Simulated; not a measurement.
# Si2H2Ge2Eu2, r2SCAN: a self-consistent calculation at fixed positions

Program: an electronic-structure code (development build), plane waves with its own PAW datasets. The cell is a known structure type with other elements put in, at an estimated volume. It was generated, and needn't be a real material.

## Input

Lengths are in Å, energies in eV and positions fractional. Keys for the starting density, mixing and convergence are left out.

```yaml
crystal:
  lattice:
    - [2.12942215, 3.68826236, 0.0]
    - [-2.12942215, 3.68826236, 0.0]
    - [0.0, 0.0, 9.84862091]
  atoms:
    - { symbol: Si, position: [0.6667, 0.6666, 0.2826] }
    - { symbol: Si, position: [0.6667, 0.6666, 0.7826] }
    - { symbol: H, position: [0.6667, 0.6666, 0.46465] }
    - { symbol: H, position: [0.6667, 0.6666, 0.96465] }
    - { symbol: Ge, position: [0.3333, 0.3334, 0.21215] }
    - { symbol: Ge, position: [0.3333, 0.3334, 0.71215] }
    - { symbol: Eu, position: [0.0, 0.0, 0.0], spin: 7.0 }
    - { symbol: Eu, position: [0.0, 0.0, 0.5], spin: -7.0 }
kpoints:
  mp_grid: { grid: [5, 5, 2], shift: [0.0, 0.0, 0.5] }
magnetization:
  spin_polarized: true
scf:
  occupations: { method: fermi_dirac }
hamiltonian:
  pseudopotentials: { kind: paw }
  xc: r2scan
basis:
  ecutwfc: 500
```

## Result

- Free energy: -27478.6894 eV per cell, -3434.8362 eV per atom (its zero depends on the PAW datasets)
- Energy extrapolated to zero smearing: -27478.6240 eV per cell
- Valence electrons: 72
- k-points at the start of the run: 15
- Spin: collinear
- Total spin moment of the cell: about 0.0 μB

Electrons near each atom are the smooth valence density's integral over a sphere (radii in Å: Si 1.40, H 0.66, Ge 1.40, Eu 1.40). The spheres may overlap, only waves up to 11 Å⁻¹ are summed, and the values aren't ionic charges. The spin moments are the program's own, from other spheres that don't overlap.

| Atom | Electrons | Spin moment, μB |
|---|---|---|
| Si 1 | 3.29 | 0.00 |
| Si 2 | 3.29 | 0.00 |
| H 3 | 0.66 | 0.01 |
| H 4 | 0.66 | -0.01 |
| Ge 5 | 13.00 | 0.02 |
| Ge 6 | 13.00 | -0.02 |
| Eu 7 | 14.81 | 6.68 |
| Eu 8 | 14.81 | -6.68 |

Long-wave Fourier components of the smooth valence density, as its integral over the cell times exp(-iG·r), in electrons:

| h k l | d, Å | Re | Im |
|---|---|---|---|
| 0 0 2 | 4.924 | 2.27 | -8.30 |
| 0 1 0 | 3.688 | 9.44 | -14.4 |
| 1 0 0 | 3.688 | 9.46 | -14.4 |
| 1 1 0 | 3.688 | 9.46 | 14.4 |
| 0 1 2 | 2.952 | 19.2 | 18.1 |
| 0 1 -2 | 2.952 | 36.8 | 10.5 |
| 1 0 2 | 2.952 | 19.2 | 18.1 |
| 1 0 -2 | 2.952 | 36.7 | 10.5 |
| 1 1 2 | 2.952 | 36.7 | -10.5 |
| 1 1 -2 | 2.952 | 19.2 | -18.1 |
| 0 0 4 | 2.462 | 27.2 | 13.9 |
| 1 2 0 | 2.129 | 29.9 | -0.01 |
| 1 -1 0 | 2.129 | 29.9 | 0.01 |
| 2 1 0 | 2.129 | 29.9 | 0.00 |

This state isn't known to be the ground state.
